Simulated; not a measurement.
# Si6Ag4Li6, r2SCAN: a self-consistent calculation at fixed positions

Program: an electronic-structure code (development build), plane waves with its own PAW datasets. The cell is strained, with displaced atoms. It was generated, and needn't be a real material.

## Input

Lengths are in Å, energies in eV and positions fractional. Keys for the starting density, mixing and convergence are left out.

```yaml
crystal:
  lattice:
    - [6.209871, -0.053571, 0.020986]
    - [-0.053571, 6.089805, 0.060409]
    - [0.021364, 0.061497, 6.128605]
  atoms:
    - { symbol: Si, position: [0.240571, 0.266687, 0.25053] }
    - { symbol: Si, position: [0.26305, 0.224625, 0.770874] }
    - { symbol: Si, position: [0.713502, 0.742489, 0.734563] }
    - { symbol: Si, position: [0.764483, 0.747097, 0.240766] }
    - { symbol: Ag, position: [0.974903, 0.003853, 0.980746] }
    - { symbol: Ag, position: [0.514775, 0.003571, 0.507797] }
    - { symbol: Ag, position: [0.498662, 0.496868, 0.985976] }
    - { symbol: Ag, position: [0.01034, 0.483256, 0.504915] }
    - { symbol: Li, position: [0.99489, 0.996169, 0.494513] }
    - { symbol: Li, position: [0.496087, 0.006359, 0.985582] }
    - { symbol: Li, position: [0.476151, 0.508287, 0.466762] }
    - { symbol: Li, position: [0.989201, 0.492824, 0.025726] }
    - { symbol: Si, position: [0.250984, 0.72171, 0.247261] }
    - { symbol: Si, position: [0.759076, 0.234285, 0.727921] }
    - { symbol: Li, position: [0.747417, 0.240111, 0.247007] }
    - { symbol: Li, position: [0.248364, 0.741828, 0.727894] }
kpoints:
  mp_grid: { grid: [3, 3, 3], shift: [0.0, 0.0, 0.5] }
magnetization:
  spin_polarized: false
scf:
  occupations: { method: cold, width: 0.2291 }
  lower_state_search: "off"
hamiltonian:
  pseudopotentials: { kind: paw }
  xc: r2scan
basis:
  ecutwfc: 500
```

## Result

- Free energy: -35479.7321 eV per cell, -2217.4833 eV per atom (its zero depends on the PAW datasets)
- Energy extrapolated to zero smearing: -35479.7168 eV per cell
- Valence electrons: 118
- k-points at the start of the run: 14
- Spin: not polarised

Electrons near each atom are the smooth valence density's integral over a sphere (radii in Å: Si 1.40, Ag 1.40, Li 1.40). The spheres may overlap, only waves up to 11 Å⁻¹ are summed, and the values aren't ionic charges.

| Atom | Electrons |
|---|---|
| Si 1 | 3.28 |
| Si 2 | 3.28 |
| Si 3 | 3.31 |
| Si 4 | 3.22 |
| Ag 5 | 18.31 |
| Ag 6 | 18.35 |
| Ag 7 | 18.33 |
| Ag 8 | 18.33 |
| Li 9 | 2.94 |
| Li 10 | 2.99 |
| Li 11 | 3.08 |
| Li 12 | 2.98 |
| Si 13 | 3.24 |
| Si 14 | 3.36 |
| Li 15 | 2.86 |
| Li 16 | 2.85 |

Long-wave Fourier components of the smooth valence density, as its integral over the cell times exp(-iG·r), in electrons:

| h k l | d, Å | Re | Im |
|---|---|---|---|
| 1 0 0 | 6.209 | -0.49 | 2.74 |
| 0 0 1 | 6.128 | -0.55 | 4.03 |
| 0 1 0 | 6.088 | -0.15 | -2.92 |
| 1 -1 0 | 4.386 | -0.19 | 7.59 |
| 1 0 1 | 4.377 | -0.59 | 1.06 |
| 0 1 1 | 4.363 | -0.12 | 3.18 |
| 1 0 -1 | 4.346 | -0.15 | 2.66 |
| 1 1 0 | 4.309 | 0.17 | 4.04 |
| 0 1 -1 | 4.276 | 0.00 | -2.04 |
| 1 -1 -1 | 3.582 | 48.4 | -3.18 |
| 1 1 1 | 3.557 | 47.9 | 2.21 |
| 1 -1 1 | 3.551 | 48.0 | -0.36 |
| 1 1 -1 | 3.494 | 46.1 | -0.79 |
| 2 0 0 | 3.104 | 47.5 | 1.08 |

This state isn't known to be the ground state.
